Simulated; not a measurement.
# EuS, HSE06: a self-consistent calculation at fixed positions

Program: an electronic-structure code (development build), plane waves with its own PAW datasets. The cell is a known structure type with other elements put in, at an estimated volume. It was generated, and needn't be a real material.

## Input

Lengths are in Å, energies in eV and positions fractional. Keys for the starting density, mixing and convergence are left out.

```yaml
crystal:
  lattice:
    - [0.0, 2.854842, 2.854842]
    - [2.854842, 0.0, 2.854842]
    - [2.854842, 2.854842, 0.0]
  atoms:
    - { symbol: Eu, position: [0.0, 0.0, 0.0], spin: 7.0 }
    - { symbol: S, position: [0.5, 0.5, 0.5] }
kpoints:
  mp_grid: { grid: [3, 3, 3], shift: [0, 0, 0] }
magnetization:
  spin_polarized: true
scf:
  occupations: { method: fermi_dirac }
hamiltonian:
  pseudopotentials: { kind: paw }
  xc: hse06
basis:
  ecutwfc: 420
```

## Result

The hybrid ran on the mesh above. Its free energy and density were then corrected to a 6×6×6 mesh, by adding the change that a PBE run showed between the two meshes.

- Free energy: -9675.6975 eV per cell, -4837.8487 eV per atom (its zero depends on the PAW datasets)
- Valence electrons: 23
- k-points at the start of the run: 4
- Spin: collinear
- Total spin moment of the cell: about 7.0 μB

Electrons near each atom are the smooth valence density's integral over a sphere (radii in Å: Eu 1.40, S 1.32). The spheres may overlap, only waves up to 11 Å⁻¹ are summed, and the values aren't ionic charges. The spin moments are the program's own, from other spheres that don't overlap.

| Atom | Electrons | Spin moment, μB |
|---|---|---|
| Eu 1 | 14.94 | 6.83 |
| S 2 | 5.50 | -0.05 |

Long-wave Fourier components of the smooth valence density, as its integral over the cell times exp(-iG·r), in electrons:

| h k l | d, Å | Re | Im |
|---|---|---|---|
| 0 0 1 | 3.296 | 7.45 | 0.00 |
| 0 1 0 | 3.296 | 7.45 | 0.00 |
| 1 0 0 | 3.296 | 7.45 | 0.00 |
| 1 1 1 | 3.296 | 7.45 | 0.00 |
| 0 1 1 | 2.855 | 11.9 | 0.00 |
| 1 0 1 | 2.855 | 11.9 | 0.00 |
| 1 1 0 | 2.855 | 11.9 | 0.00 |
| 0 1 -1 | 2.019 | 6.97 | 0.00 |
| 1 0 -1 | 2.019 | 6.97 | 0.00 |
| 1 1 2 | 2.019 | 6.97 | 0.00 |
| 1 2 1 | 2.019 | 6.97 | 0.00 |
| 1 -1 0 | 2.019 | 6.97 | 0.00 |
| 2 1 1 | 2.019 | 6.97 | 0.00 |
| 0 1 2 | 1.722 | 4.39 | 0.00 |

This state isn't known to be the ground state.
